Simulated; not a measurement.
# Sr2Se2Cu2F2, PBE: a self-consistent calculation at fixed positions

Program: an electronic-structure code (development build), plane waves with its own PAW datasets. The cell is a known structure type with other elements put in, at an estimated volume. It was generated, and needn't be a real material.

## Input

Lengths are in Å, energies in eV and positions fractional. Keys for the starting density, mixing and convergence are left out.

```yaml
crystal:
  lattice:
    - [3.989286, 0.0, 0.0]
    - [0.0, 3.989286, 0.0]
    - [0.0, 0.0, 8.731857]
  atoms:
    - { symbol: Sr, position: [0.25, 0.25, 0.1677] }
    - { symbol: Sr, position: [0.75, 0.75, 0.8323] }
    - { symbol: Se, position: [0.25, 0.25, 0.6648] }
    - { symbol: Se, position: [0.75, 0.75, 0.3352] }
    - { symbol: Cu, position: [0.25, 0.75, 0.0], spin: 1, spin_axis: [1.0, 0.0, 0.0] }
    - { symbol: Cu, position: [0.75, 0.25, 0.0], spin: 1, spin_axis: [-0.5, 0.86602, 0.0] }
    - { symbol: F, position: [0.25, 0.75, 0.5] }
    - { symbol: F, position: [0.75, 0.25, 0.5] }
kpoints:
  mp_grid: { grid: [5, 5, 2], shift: [0.5, 0.5, 0.5] }
magnetization:
  noncollinear: true
  spin_orbit: false
scf:
  occupations: { method: gaussian, width: 0.0142 }
hamiltonian:
  pseudopotentials: { kind: paw }
  xc: pbe
basis:
  ecutwfc: 420
```

## Result

- Free energy: -32885.9453 eV per cell, -4110.7432 eV per atom (its zero depends on the PAW datasets)
- Energy extrapolated to zero smearing: -32885.9448 eV per cell
- Valence electrons: 104
- k-points at the start of the run: 6
- Spin: spinor wavefunctions
- Total spin moment of the cell: about (0.9, 1.5, 0.0) μB

Electrons near each atom are the smooth valence density's integral over a sphere (radii in Å: Sr 1.40, Se 1.40, Cu 1.40, F 0.96). The spheres may overlap, only waves up to 11 Å⁻¹ are summed, and the values aren't ionic charges. The spin moments are the program's own, under a smooth weight round each atom that overlaps its neighbours', so an atom can show some of a neighbour's spin and they needn't add up to the total.

| Atom | Electrons | Spin moment (x, y, z), μB |
|---|---|---|
| Sr 1 | 8.47 | 0.02, 0.03, 0.00 |
| Sr 2 | 8.47 | 0.02, 0.03, 0.00 |
| Se 3 | 14.67 | 0.17, 0.29, 0.00 |
| Se 4 | 14.67 | 0.17, 0.29, 0.00 |
| Cu 5 | 18.72 | 0.03, 0.05, 0.00 |
| Cu 6 | 18.72 | 0.03, 0.05, 0.00 |
| F 7 | 6.58 | 0.11, 0.18, 0.00 |
| F 8 | 6.58 | 0.11, 0.18, 0.00 |

Long-wave Fourier components of the smooth valence density, as its integral over the cell times exp(-iG·r), in electrons:

| h k l | d, Å | Re | Im |
|---|---|---|---|
| 0 0 1 | 8.732 | 16.3 | 0.00 |
| 0 0 2 | 4.366 | 26.3 | 0.00 |
| 0 1 1 | 3.628 | 11.0 | 0.00 |
| 0 1 -1 | 3.628 | -11.0 | 0.00 |
| 1 0 1 | 3.628 | 11.0 | 0.00 |
| 1 0 -1 | 3.628 | -11.0 | 0.00 |
| 0 1 2 | 2.945 | -26.5 | 0.00 |
| 0 1 -2 | 2.945 | 26.5 | 0.00 |
| 1 0 2 | 2.945 | -26.5 | 0.00 |
| 1 0 -2 | 2.945 | 26.5 | 0.00 |
| 0 0 3 | 2.911 | 30.3 | 0.00 |
| 1 1 0 | 2.821 | 9.60 | 0.00 |
| 1 -1 0 | 2.821 | -9.60 | 0.00 |
| 1 1 1 | 2.684 | 23.5 | 0.00 |

This state isn't known to be the ground state.
